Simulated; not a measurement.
# MnCoF2, HSE06: a self-consistent calculation at fixed positions

Program: an electronic-structure code (development build), plane waves with its own PAW datasets. The cell is a known structure type with other elements put in, at an estimated volume. It was generated, and needn't be a real material.

## Input

Lengths are in Å, energies in eV and positions fractional. Keys for the starting density, mixing and convergence are left out.

```yaml
crystal:
  lattice:
    - [1.52760784, 2.64589183, 0.0]
    - [-1.52760784, 2.64589183, 0.0]
    - [0.0, -1.76392755, 5.45917425]
  atoms:
    - { symbol: Mn, position: [0.1475, 0.1475, 0.4425], spin: 4.5 }
    - { symbol: Co, position: [0.0, 0.0, 0.0], spin: 3.0 }
    - { symbol: F, position: [0.2661, 0.2661, 0.7983] }
    - { symbol: F, position: [0.7417, 0.7417, 0.2251] }
kpoints:
  mp_grid: { grid: [7, 7, 4], shift: [0, 0, 0] }
magnetization:
  spin_polarized: true
scf:
  occupations: { method: fermi_dirac, width: 0.0204 }
hamiltonian:
  pseudopotentials: { kind: paw }
  xc: hse06
basis:
  ecutwfc: 420
```

## Result

- Free energy: -10637.3996 eV per cell, -2659.3499 eV per atom (its zero depends on the PAW datasets)
- Energy extrapolated to zero smearing: -10637.3992 eV per cell
- Valence electrons: 46
- k-points at the start of the run: 60
- Spin: collinear
- Total spin moment of the cell: about 6.4 μB

Electrons near each atom are the smooth valence density's integral over a sphere (radii in Å: Mn 1.40, Co 1.39, F 0.96). The spheres may overlap, only waves up to 11 Å⁻¹ are summed, and the values aren't ionic charges. The spin moments are the program's own, from other spheres that don't overlap.

| Atom | Electrons | Spin moment, μB |
|---|---|---|
| Mn 1 | 14.41 | 3.74 |
| Co 2 | 16.66 | 1.92 |
| F 3 | 6.82 | 0.07 |
| F 4 | 6.83 | 0.09 |

Long-wave Fourier components of the smooth valence density, as its integral over the cell times exp(-iG·r), in electrons:

| h k l | d, Å | Re | Im |
|---|---|---|---|
| 0 0 1 | 5.459 | 5.95 | -4.83 |
| 0 0 2 | 2.730 | 10.3 | 7.84 |
| 0 1 0 | 2.612 | 16.7 | -7.63 |
| 1 0 0 | 2.612 | 16.7 | -7.63 |
| 1 1 -1 | 2.612 | 16.7 | 7.64 |
| 1 1 0 | 2.518 | -0.61 | -8.46 |
| 0 1 -1 | 2.518 | -0.61 | 8.45 |
| 1 0 -1 | 2.518 | -0.61 | 8.45 |
| 0 1 1 | 2.222 | 12.0 | 3.62 |
| 1 0 1 | 2.222 | 12.0 | 3.62 |
| 1 1 -2 | 2.222 | 12.0 | -3.63 |
| 0 1 -2 | 2.058 | 6.30 | -8.16 |
| 1 0 -2 | 2.058 | 6.30 | -8.16 |
| 1 1 1 | 2.058 | 6.30 | 8.17 |

This state isn't known to be the ground state. A hybrid can settle in a wrong state on a partly filled d or f shell, so these values are doubtful.
